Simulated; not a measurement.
# Pt3LaAl2, PBEsol: a self-consistent calculation at fixed positions

Program: an electronic-structure code (development build), plane waves with its own PAW datasets. The cell is a known structure type with other elements put in, at an estimated volume. It was generated, and needn't be a real material.

## Input

Lengths are in Å, energies in eV and positions fractional. Keys for the starting density, mixing and convergence are left out.

```yaml
crystal:
  lattice:
    - [5.56025, 0.0, 0.0]
    - [-2.780125, 4.81532, 0.0]
    - [0.0, 0.0, 3.934318]
  atoms:
    - { symbol: Pt, position: [0.5, 0.0, 0.5] }
    - { symbol: Pt, position: [0.5, 0.5, 0.5] }
    - { symbol: Pt, position: [0.0, 0.5, 0.5] }
    - { symbol: La, position: [0.0, 0.0, 0.0] }
    - { symbol: Al, position: [0.3333, 0.6667, 0.0] }
    - { symbol: Al, position: [0.6666, 0.3333, 0.0] }
kpoints:
  mp_grid: { grid: [4, 4, 5], shift: [0.0, 0.0, 0.5] }
magnetization:
  spin_polarized: false
scf:
  occupations: { method: fermi_dirac }
  lower_state_search: "off"
hamiltonian:
  pseudopotentials: { kind: paw }
  xc: pbesol
basis:
  ecutwfc: 420
```

## Result

- Free energy: -44368.3522 eV per cell, -7394.7254 eV per atom (its zero depends on the PAW datasets)
- Energy extrapolated to zero smearing: -44368.3098 eV per cell
- Valence electrons: 71
- k-points at the start of the run: 21
- Spin: not polarised

Electrons near each atom are the smooth valence density's integral over a sphere (radii in Å: Pt 1.40, La 1.40, Al 1.40). The spheres may overlap, only waves up to 11 Å⁻¹ are summed, and the values aren't ionic charges.

| Atom | Electrons |
|---|---|
| Pt 1 | 17.20 |
| Pt 2 | 17.20 |
| Pt 3 | 17.20 |
| La 4 | 8.20 |
| Al 5 | 2.64 |
| Al 6 | 2.64 |

Long-wave Fourier components of the smooth valence density, as its integral over the cell times exp(-iG·r), in electrons:

| h k l | d, Å | Re | Im |
|---|---|---|---|
| 0 1 0 | 4.815 | -9.18 | 0.00 |
| 1 0 0 | 4.815 | -9.18 | 0.00 |
| 1 -1 0 | 4.815 | -9.18 | 0.00 |
| 0 0 1 | 3.934 | -31.7 | 0.00 |
| 0 1 1 | 3.047 | 14.5 | 0.00 |
| 0 1 -1 | 3.047 | 14.5 | 0.00 |
| 1 0 1 | 3.047 | 14.5 | 0.00 |
| 1 0 -1 | 3.047 | 14.5 | 0.00 |
| 1 -1 1 | 3.047 | 14.5 | 0.00 |
| 1 -1 -1 | 3.047 | 14.5 | 0.00 |
| 1 1 0 | 2.780 | -6.06 | 0.00 |
| 1 -2 0 | 2.780 | -6.06 | 0.00 |
| 2 -1 0 | 2.780 | -6.06 | 0.00 |
| 0 2 0 | 2.408 | 27.7 | 0.00 |

This state isn't known to be the ground state.
